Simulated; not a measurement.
# NCO2H2, a composed functional: a self-consistent calculation at fixed positions

Program: an electronic-structure code (development build), plane waves with its own PAW datasets. The system is an isolated atom, molecule or cluster in a periodic box.

## Input

Lengths are in Å, energies in eV and positions fractional. Keys for the starting density, mixing and convergence are left out.

```yaml
crystal:
  lattice:
    - [10.660903, 0.0, 0.0]
    - [0.0, 10.65432, 0.0]
    - [0.0, 0.0, 10.831395]
  atoms:
    - { symbol: "N", position: [0.379935118, 0.538576959, 0.479207374] }
    - { symbol: C, position: [0.473317682, 0.491865604, 0.573300408], spin: 1.0 }
    - { symbol: O, position: [0.421962059, 0.598918014, 0.393601695] }
    - { symbol: O, position: [0.550015581, 0.401081986, 0.519530084] }
    - { symbol: H, position: [0.517381027, 0.568162987, 0.606398305] }
    - { symbol: H, position: [0.620064882, 0.455004796, 0.482477888] }
kpoints:
  mp_grid: { grid: [1, 1, 1], shift: [0, 0, 0] }
magnetization:
  spin_polarized: true
scf:
  occupations: { method: fermi_dirac }
hamiltonian:
  pseudopotentials: { kind: paw }
  xc:
    exchange: pbe
    correlation: pbe
    exx: { coeff: 0.482, omega: 0.196 }
basis:
  ecutwfc: 420
```

## Result

- Free energy: -1793.7518 eV per cell, -298.9586 eV per atom (its zero depends on the PAW datasets)
- Energy extrapolated to zero smearing: -1793.7518 eV per cell
- Valence electrons: 23
- k-points at the start of the run: 1
- Spin: collinear
- Total spin moment of the cell: about 1.0 μB

Electrons near each atom are the smooth valence density's integral over a sphere (radii in Å: N 1.02, C 1.06, O 0.95, H 0.66). The spheres may overlap, only waves up to 11 Å⁻¹ are summed, and the values aren't ionic charges. The spin moments are the program's own, from other spheres that don't overlap.

| Atom | Electrons | Spin moment, μB |
|---|---|---|
| N 1 | 5.58 | 0.00 |
| C 2 | 4.56 | 0.16 |
| O 3 | 5.95 | 0.02 |
| O 4 | 5.96 | 0.01 |
| H 5 | 1.00 | 0.01 |
| H 6 | 0.91 | 0.02 |

Long-wave Fourier components of the smooth valence density, as its integral over the cell times exp(-iG·r), in electrons:

| h k l | d, Å | Re | Im |
|---|---|---|---|
| 0 0 1 | 10.831 | -20.3 | -1.45 |
| 1 0 0 | 10.661 | -19.6 | -4.29 |
| 0 1 0 | 10.654 | -19.7 | 1.01 |
| 1 0 1 | 7.598 | 15.1 | 4.38 |
| 1 0 -1 | 7.598 | 19.3 | 2.59 |
| 0 1 1 | 7.596 | 19.9 | 0.71 |
| 0 1 -1 | 7.596 | 14.8 | -1.12 |
| 1 1 0 | 7.536 | 20.2 | 3.42 |
| 1 -1 0 | 7.536 | 13.2 | 4.41 |
| 1 1 1 | 6.186 | -18.3 | -4.86 |
| 1 1 -1 | 6.186 | -17.3 | -2.01 |
| 1 -1 1 | 6.186 | -7.83 | -2.55 |
| 1 -1 -1 | 6.186 | -15.5 | -3.58 |
| 0 0 2 | 5.416 | 13.6 | 1.85 |

This state isn't known to be the ground state.
